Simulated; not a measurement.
# P4Mn4Pt4, PBE: a self-consistent calculation at fixed positions

Program: an electronic-structure code (development build), plane waves with its own PAW datasets. The cell is a known structure type with other elements put in, then strained and with its atoms displaced. It was generated, and needn't be a real material.

## Input

Lengths are in Å, energies in eV and positions fractional. Keys for the starting density, mixing and convergence are left out.

```yaml
crystal:
  lattice:
    - [5.902485, 0.094909, 0.053469]
    - [0.055945, 3.54379, 0.003049]
    - [0.060482, 0.005851, 6.723171]
  atoms:
    - { symbol: P, position: [0.234178, 0.236106, 0.137041] }
    - { symbol: P, position: [0.264755, 0.747631, 0.621528] }
    - { symbol: P, position: [0.72636, 0.259279, 0.386348] }
    - { symbol: P, position: [0.769173, 0.746675, 0.882158] }
    - { symbol: Mn, position: [0.976022, 0.246674, 0.66751] }
    - { symbol: Mn, position: [0.523608, 0.766763, 0.171688] }
    - { symbol: Mn, position: [0.472496, 0.253032, 0.824599] }
    - { symbol: Mn, position: [0.029595, 0.750251, 0.326039] }
    - { symbol: Pt, position: [0.856776, 0.264621, 0.054635] }
    - { symbol: Pt, position: [0.640147, 0.742373, 0.571275] }
    - { symbol: Pt, position: [0.353008, 0.244564, 0.438711] }
    - { symbol: Pt, position: [0.151444, 0.750815, 0.926439] }
kpoints:
  mp_grid: { grid: [3, 5, 3], shift: [0.5, 0.5, 0.0] }
magnetization:
  spin_polarized: false
scf:
  occupations: { method: fermi_dirac }
  lower_state_search: "off"
hamiltonian:
  pseudopotentials: { kind: paw }
  xc: pbe
basis:
  ecutwfc: 420
```

## Result

- Free energy: -68707.1307 eV per cell, -5725.5942 eV per atom (its zero depends on the PAW datasets)
- Energy extrapolated to zero smearing: -68706.8464 eV per cell
- Valence electrons: 152
- k-points at the start of the run: 23
- Spin: not polarised

Electrons near each atom are the smooth valence density's integral over a sphere (radii in Å: P 1.39, Mn 1.40, Pt 1.40). The spheres may overlap, only waves up to 11 Å⁻¹ are summed, and the values aren't ionic charges.

| Atom | Electrons |
|---|---|
| P 1 | 5.94 |
| P 2 | 6.32 |
| P 3 | 5.98 |
| P 4 | 6.18 |
| Mn 5 | 14.96 |
| Mn 6 | 14.92 |
| Mn 7 | 14.94 |
| Mn 8 | 14.90 |
| Pt 9 | 17.94 |
| Pt 10 | 18.03 |
| Pt 11 | 18.11 |
| Pt 12 | 17.92 |

Long-wave Fourier components of the smooth valence density, as its integral over the cell times exp(-iG·r), in electrons:

| h k l | d, Å | Re | Im |
|---|---|---|---|
| 0 0 1 | 6.722 | -0.63 | 2.39 |
| 1 0 0 | 5.899 | -0.70 | -1.74 |
| 1 0 1 | 4.474 | 8.69 | 0.82 |
| 1 0 -1 | 4.395 | 9.56 | 1.09 |
| 0 0 2 | 3.361 | 7.75 | 0.17 |
| 0 1 1 | 3.136 | 14.3 | -0.50 |
| 0 1 -1 | 3.132 | -14.9 | 1.74 |
| 1 1 0 | 3.081 | -0.66 | -2.35 |
| 1 -1 0 | 2.995 | -1.59 | -0.89 |
| 2 0 0 | 2.950 | 21.8 | -0.25 |
| 1 0 2 | 2.943 | 24.0 | 2.74 |
| 1 0 -2 | 2.898 | -22.7 | 0.07 |
| 1 1 1 | 2.812 | 20.8 | 1.50 |
| 1 1 -1 | 2.789 | 20.8 | -2.44 |

This state isn't known to be the ground state.
